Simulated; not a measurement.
# Rh4Si4, r2SCAN: a self-consistent calculation at fixed positions

Program: an electronic-structure code (development build), plane waves with its own PAW datasets. The cell is strained, with displaced atoms. It was generated, and needn't be a real material.

## Input

Lengths are in Å, energies in eV and positions fractional. Keys for the starting density, mixing and convergence are left out.

```yaml
crystal:
  lattice:
    - [4.595849, -0.015497, 0.019368]
    - [-0.01543, 4.587725, -0.00676]
    - [2.193285, -0.014692, 5.009231]
  atoms:
    - { symbol: Rh, position: [0.129013, 0.888385, 0.127191] }
    - { symbol: Rh, position: [0.319521, 0.310367, 0.373119] }
    - { symbol: Rh, position: [0.779348, 0.153233, 0.875302] }
    - { symbol: Rh, position: [0.802766, 0.692924, 0.562554] }
    - { symbol: Si, position: [0.165252, 0.883229, 0.653494] }
    - { symbol: Si, position: [0.304096, 0.370658, 0.875966] }
    - { symbol: Si, position: [0.752199, 0.13398, 0.416843] }
    - { symbol: Si, position: [0.722021, 0.646772, 0.146504] }
kpoints:
  mp_grid: { grid: [4, 4, 4], shift: [0.0, 0.5, 0.5] }
magnetization:
  spin_polarized: false
scf:
  occupations: { method: fermi_dirac }
  lower_state_search: "off"
hamiltonian:
  pseudopotentials: { kind: paw }
  xc: r2scan
basis:
  ecutwfc: 500
```

## Result

- Free energy: -28219.0309 eV per cell, -3527.3789 eV per atom (its zero depends on the PAW datasets)
- Energy extrapolated to zero smearing: -28219.0010 eV per cell
- Valence electrons: 84
- k-points at the start of the run: 32
- Spin: not polarised

Electrons near each atom are the smooth valence density's integral over a sphere (radii in Å: Rh 1.40, Si 1.40). The spheres may overlap, only waves up to 11 Å⁻¹ are summed, and the values aren't ionic charges.

| Atom | Electrons |
|---|---|
| Rh 1 | 17.03 |
| Rh 2 | 16.72 |
| Rh 3 | 16.80 |
| Rh 4 | 17.00 |
| Si 5 | 4.47 |
| Si 6 | 3.52 |
| Si 7 | 4.45 |
| Si 8 | 3.97 |

Long-wave Fourier components of the smooth valence density, as the integral over the cell of the density times exp(-iG·r), in electrons:

| h k l | d, Å | Re | Im |
|---|---|---|---|
| 0 0 1 | 5.000 | -3.43 | -4.32 |
| 0 1 0 | 4.588 | 8.85 | -2.32 |
| 1 0 0 | 4.202 | 10.4 | 4.42 |
| 1 0 1 | 4.149 | -17.3 | -0.09 |
| 0 1 -1 | 3.385 | 14.7 | -4.04 |
| 0 1 1 | 3.375 | 15.7 | -3.53 |
| 1 -1 0 | 3.106 | 13.6 | -11.3 |
| 1 1 0 | 3.091 | 3.13 | 11.8 |
| 1 -1 1 | 3.089 | -29.0 | -5.57 |
| 1 1 1 | 3.066 | 29.0 | -2.16 |
| 1 0 -1 | 2.720 | 25.4 | -1.75 |
| 1 0 2 | 2.677 | 0.90 | -4.57 |
| 0 0 2 | 2.500 | 5.84 | 2.63 |
| 1 -1 -1 | 2.341 | -6.57 | 11.6 |

This state isn't known to be the ground state.
